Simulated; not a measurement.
# Cd2Mg2, a composed functional: a self-consistent calculation at fixed positions

Program: an electronic-structure code (development build), plane waves with its own PAW datasets. The cell matches entry 2310317 of the Crystallography Open Database, at 1.042 times its volume per atom.

## Input

Lengths are in Å, energies in eV and positions fractional. Keys for the starting density, mixing and convergence are left out.

```yaml
crystal:
  lattice:
    - [5.073676, 0.0, 0.0]
    - [0.0, 3.271315, 0.0]
    - [0.0, 0.0, 5.349301]
  atoms:
    - { symbol: Cd, position: [0.25, 0.0, 0.177] }
    - { symbol: Cd, position: [0.75, 0.0, 0.823] }
    - { symbol: Mg, position: [0.25, 0.5, 0.682] }
    - { symbol: Mg, position: [0.75, 0.5, 0.318] }
kpoints:
  mp_grid: { grid: [4, 6, 4], shift: [0.5, 0.5, 0.0] }
magnetization:
  spin_polarized: false
scf:
  occupations: { method: gaussian, width: 0.19 }
  lower_state_search: "off"
hamiltonian:
  pseudopotentials: { kind: paw }
  xc: { exchange: rpw86, correlation: pbe }
basis:
  ecutwfc: 420
```

## Result

- Free energy: -20470.8610 eV per cell, -5117.7152 eV per atom (its zero depends on the PAW datasets)
- Energy extrapolated to zero smearing: -20470.8522 eV per cell
- Valence electrons: 60
- k-points at the start of the run: 18
- Spin: not polarised

Electrons near each atom are the smooth valence density's integral over a sphere (radii in Å: Cd 1.40, Mg 1.40). The spheres may overlap, only waves up to 11 Å⁻¹ are summed, and the values aren't ionic charges.

| Atom | Electrons |
|---|---|
| Cd 1 | 18.77 |
| Cd 2 | 18.77 |
| Mg 3 | 8.86 |
| Mg 4 | 8.86 |

Long-wave Fourier components of the smooth valence density, as its integral over the cell times exp(-iG·r), in electrons:

| h k l | d, Å | Re | Im |
|---|---|---|---|
| 0 0 1 | 5.349 | 8.21 | 0.00 |
| 1 0 1 | 3.681 | -13.2 | 0.00 |
| 1 0 -1 | 3.681 | 13.2 | 0.00 |
| 0 1 0 | 3.271 | 13.8 | 0.00 |
| 0 1 1 | 2.791 | 17.0 | 0.00 |
| 0 1 -1 | 2.791 | 17.0 | 0.00 |
| 0 0 2 | 2.675 | -23.8 | 0.00 |
| 2 0 0 | 2.537 | -36.6 | 0.00 |
| 1 1 1 | 2.445 | -32.1 | 0.00 |
| 1 1 -1 | 2.445 | 32.1 | 0.00 |
| 1 -1 1 | 2.445 | -32.1 | 0.00 |
| 1 -1 -1 | 2.445 | 32.1 | 0.00 |
| 1 0 2 | 2.366 | -27.0 | 0.00 |
| 1 0 -2 | 2.366 | 27.0 | 0.00 |

This state isn't known to be the ground state.
